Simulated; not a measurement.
# Ca6AuCuSn7, r2SCAN: a self-consistent calculation at fixed positions

Program: an electronic-structure code (development build), plane waves with its own PAW datasets. The cell is a crystal's, with a point defect. It was generated, and needn't be a real material.

## Input

Lengths are in Å, energies in eV and positions fractional. Keys for the starting density, mixing and convergence are left out.

```yaml
crystal:
  lattice:
    - [-0.011784, 4.482192, 0.001309]
    - [7.150314, -2.259501, -0.026821]
    - [0.906017, -0.005758, -12.344421]
  atoms:
    - { symbol: Ca, position: [0.669392, 0.255407, 0.988023] }
    - { symbol: Ca, position: [0.385941, 0.708579, 0.005731] }
    - { symbol: Ca, position: [0.530448, 0.957231, 0.678857] }
    - { symbol: Ca, position: [0.585611, 0.05914, 0.308565] }
    - { symbol: Ca, position: [0.17924, 0.367833, 0.707734] }
    - { symbol: Ca, position: [0.813378, 0.59479, 0.29656] }
    - { symbol: Au, position: [0.836144, 0.677257, 0.617332] }
    - { symbol: Cu, position: [0.174209, 0.297073, 0.402041] }
    - { symbol: Sn, position: [0.773169, 0.643232, 0.827157] }
    - { symbol: Sn, position: [0.241766, 0.369856, 0.172961] }
    - { symbol: Sn, position: [0.060339, 0.034148, 0.867384] }
    - { symbol: Sn, position: [0.038081, 0.989058, 0.10777] }
    - { symbol: Sn, position: [0.724018, 0.334855, 0.536082] }
    - { symbol: Sn, position: [0.404204, 0.703123, 0.465016] }
    - { symbol: Sn, position: [0.98337, 0.005073, 0.510865] }
kpoints:
  mp_grid: { grid: [4, 3, 2], shift: [0.0, 0.0, 0.0] }
magnetization:
  spin_polarized: false
scf:
  occupations: { method: fermi_dirac, width: 0.0108 }
  lower_state_search: "off"
hamiltonian:
  pseudopotentials: { kind: paw }
  xc: r2scan
basis:
  ecutwfc: 500
```

## Result

- Free energy: -73002.8635 eV per cell, -4866.8576 eV per atom (its zero depends on the PAW datasets)
- Energy extrapolated to zero smearing: -73002.8622 eV per cell
- Valence electrons: 196
- k-points at the start of the run: 14
- Spin: not polarised

Electrons near each atom are the smooth valence density's integral over a sphere (radii in Å: Ca 1.40, Au 1.40, Cu 1.40, Sn 1.40). The spheres may overlap, only waves up to 11 Å⁻¹ are summed, and the values aren't ionic charges.

| Atom | Electrons |
|---|---|
| Ca 1 | 8.42 |
| Ca 2 | 8.42 |
| Ca 3 | 8.53 |
| Ca 4 | 8.42 |
| Ca 5 | 8.46 |
| Ca 6 | 8.40 |
| Au 7 | 18.10 |
| Cu 8 | 18.57 |
| Sn 9 | 12.40 |
| Sn 10 | 12.35 |
| Sn 11 | 12.38 |
| Sn 12 | 12.33 |
| Sn 13 | 12.37 |
| Sn 14 | 12.33 |
| Sn 15 | 12.50 |

Long-wave Fourier components of the smooth valence density, as its integral over the cell times exp(-iG·r), in electrons:

| h k l | d, Å | Re | Im |
|---|---|---|---|
| 0 0 1 | 12.341 | -30.2 | 4.30 |
| 0 1 0 | 7.123 | -1.09 | -4.78 |
| 0 1 1 | 6.385 | -10.7 | 2.61 |
| 0 0 2 | 6.170 | 19.9 | -1.51 |
| 0 1 -1 | 5.974 | 34.1 | 0.00 |
| 0 1 2 | 4.852 | 17.6 | -0.89 |
| 0 1 -2 | 4.496 | -2.03 | -2.02 |
| 1 -1 0 | 4.282 | 35.2 | 5.53 |
| 1 0 0 | 4.269 | 21.0 | 3.74 |
| 0 0 3 | 4.114 | -9.03 | -3.01 |
| 1 -1 -1 | 4.075 | -15.6 | -8.19 |
| 1 0 1 | 4.063 | -25.3 | -3.40 |
| 1 -1 1 | 4.016 | 17.7 | -6.13 |
| 1 0 -1 | 4.007 | 21.2 | -11.6 |

This state isn't known to be the ground state.
